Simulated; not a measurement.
# RhAgO2, HSE06: a self-consistent calculation at fixed positions

Program: an electronic-structure code (development build), plane waves with its own PAW datasets. The cell is a known structure type with other elements put in, at an estimated volume. It was generated, and needn't be a real material.

## Input

Lengths are in Å, energies in eV and positions fractional. Keys for the starting density, mixing and convergence are left out.

```yaml
crystal:
  lattice:
    - [3.26637, 0.0, 0.0]
    - [-1.633185, 2.828762, 0.0]
    - [0.0, -1.885838, 6.077754]
  atoms:
    - { symbol: Rh, position: [0.5, 0.0, 0.5] }
    - { symbol: Ag, position: [0.0, 0.0, 0.0] }
    - { symbol: O, position: [0.111, 0.222, 0.333] }
    - { symbol: O, position: [0.889, 0.778, 0.667] }
kpoints:
  mp_grid: { grid: [4, 5, 2], shift: [0, 0, 0] }
magnetization:
  spin_polarized: false
scf:
  occupations: { method: fermi_dirac }
hamiltonian:
  pseudopotentials: { kind: paw }
  xc: hse06
basis:
  ecutwfc: 420
```

## Result

The hybrid ran on the mesh above. Its free energy and density were then corrected to a 6×7×3 mesh, by adding the change that a PBE run showed between the two meshes.

- Free energy: -15130.0884 eV per cell, -3782.5221 eV per atom (its zero depends on the PAW datasets)
- Valence electrons: 48
- k-points at the start of the run: 22
- Spin: not polarised

Electrons near each atom are the smooth valence density's integral over a sphere (radii in Å: Rh 1.40, Ag 1.40, O 0.95). The spheres may overlap, only waves up to 11 Å⁻¹ are summed, and the values aren't ionic charges.

| Atom | Electrons |
|---|---|
| Rh 1 | 16.13 |
| Ag 2 | 18.20 |
| O 3 | 5.65 |
| O 4 | 5.65 |

Long-wave Fourier components of the smooth valence density, as its integral over the cell times exp(-iG·r), in electrons:

| h k l | d, Å | Re | Im |
|---|---|---|---|
| 0 0 1 | 6.078 | -3.50 | 0.00 |
| 0 0 2 | 3.039 | 18.9 | 0.00 |
| 0 1 -1 | 2.795 | 8.46 | 0.00 |
| 1 0 0 | 2.795 | 8.47 | 0.00 |
| 1 -1 0 | 2.795 | 8.47 | 0.00 |
| 0 1 0 | 2.702 | 22.7 | 0.00 |
| 1 0 -1 | 2.702 | 22.7 | 0.00 |
| 1 -1 1 | 2.702 | 22.7 | 0.00 |
| 0 1 -2 | 2.404 | 12.1 | 0.00 |
| 1 0 1 | 2.404 | 12.1 | 0.00 |
| 1 -1 -1 | 2.404 | 12.1 | 0.00 |
| 0 1 1 | 2.235 | -4.52 | 0.00 |
| 1 0 -2 | 2.235 | -4.53 | 0.00 |
| 1 -1 2 | 2.235 | -4.53 | 0.00 |

This state isn't known to be the ground state.
